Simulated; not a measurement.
# Nd2Ti2Se2O5, PBE: a self-consistent calculation at fixed positions

Program: an electronic-structure code (development build), plane waves with its own PAW datasets. The cell is a known structure type with other elements put in, then strained and with its atoms displaced. It was generated, and needn't be a real material.

## Input

Lengths are in Å, energies in eV and positions fractional. Keys for the starting density, mixing and convergence are left out.

```yaml
crystal:
  lattice:
    - [-0.017821, 3.817649, -0.022935]
    - [3.761709, -0.017821, -0.055632]
    - [2.038622, 1.968631, -11.348529]
  atoms:
    - { symbol: Nd, position: [0.333054, 0.342648, 0.332289] }
    - { symbol: Nd, position: [0.661272, 0.670667, 0.666101] }
    - { symbol: Ti, position: [0.072147, 0.079775, 0.845875] }
    - { symbol: Ti, position: [0.926362, 0.927503, 0.157059] }
    - { symbol: Se, position: [0.205287, 0.206422, 0.598404] }
    - { symbol: Se, position: [0.798554, 0.805359, 0.403915] }
    - { symbol: O, position: [0.587758, 0.094475, 0.806031] }
    - { symbol: O, position: [0.100028, 0.585562, 0.80794] }
    - { symbol: O, position: [0.409062, 0.908812, 0.193786] }
    - { symbol: O, position: [0.905467, 0.397473, 0.19091] }
    - { symbol: O, position: [0.010637, 0.000829, 0.999528] }
kpoints:
  mp_grid: { grid: [5, 5, 2], shift: [0.5, 0.0, 0.5] }
magnetization:
  spin_polarized: false
scf:
  occupations: { method: fermi_dirac }
  lower_state_search: "off"
hamiltonian:
  pseudopotentials: { kind: paw }
  xc: pbe
basis:
  ecutwfc: 420
```

## Result

- Free energy: -33450.6569 eV per cell, -3040.9688 eV per atom (its zero depends on the PAW datasets)
- Energy extrapolated to zero smearing: -33450.0944 eV per cell
- Valence electrons: 114
- k-points at the start of the run: 25
- Spin: not polarised

Electrons near each atom are the smooth valence density's integral over a sphere (radii in Å: Nd 1.40, Ti 1.40, Se 1.40, O 0.95). The spheres may overlap, only waves up to 11 Å⁻¹ are summed, and the values aren't ionic charges.

| Atom | Electrons |
|---|---|
| Nd 1 | 11.70 |
| Nd 2 | 11.71 |
| Ti 3 | 12.31 |
| Ti 4 | 12.23 |
| Se 5 | 15.35 |
| Se 6 | 15.34 |
| O 7 | 5.74 |
| O 8 | 5.76 |
| O 9 | 5.75 |
| O 10 | 5.76 |
| O 11 | 5.81 |

Long-wave Fourier components of the smooth valence density, as its integral over the cell times exp(-iG·r), in electrons:

| h k l | d, Å | Re | Im |
|---|---|---|---|
| 0 0 1 | 11.305 | -11.5 | 0.04 |
| 0 0 2 | 5.652 | -19.9 | -0.15 |
| 1 0 1 | 3.772 | 19.5 | -0.93 |
| 0 0 3 | 3.768 | -5.81 | 0.51 |
| 1 0 0 | 3.756 | 18.3 | -0.75 |
| 0 1 1 | 3.727 | 18.7 | -1.06 |
| 0 1 0 | 3.692 | 18.8 | -0.83 |
| 1 0 2 | 3.422 | 2.97 | 0.67 |
| 0 1 2 | 3.405 | 2.41 | 0.59 |
| 1 0 -1 | 3.389 | 3.09 | 0.04 |
| 0 1 -1 | 3.326 | 2.60 | -0.07 |
| 1 0 3 | 2.935 | 8.46 | -0.79 |
| 0 1 3 | 2.934 | 8.47 | 0.13 |
| 1 0 -2 | 2.899 | 9.20 | -0.27 |

This state isn't known to be the ground state.
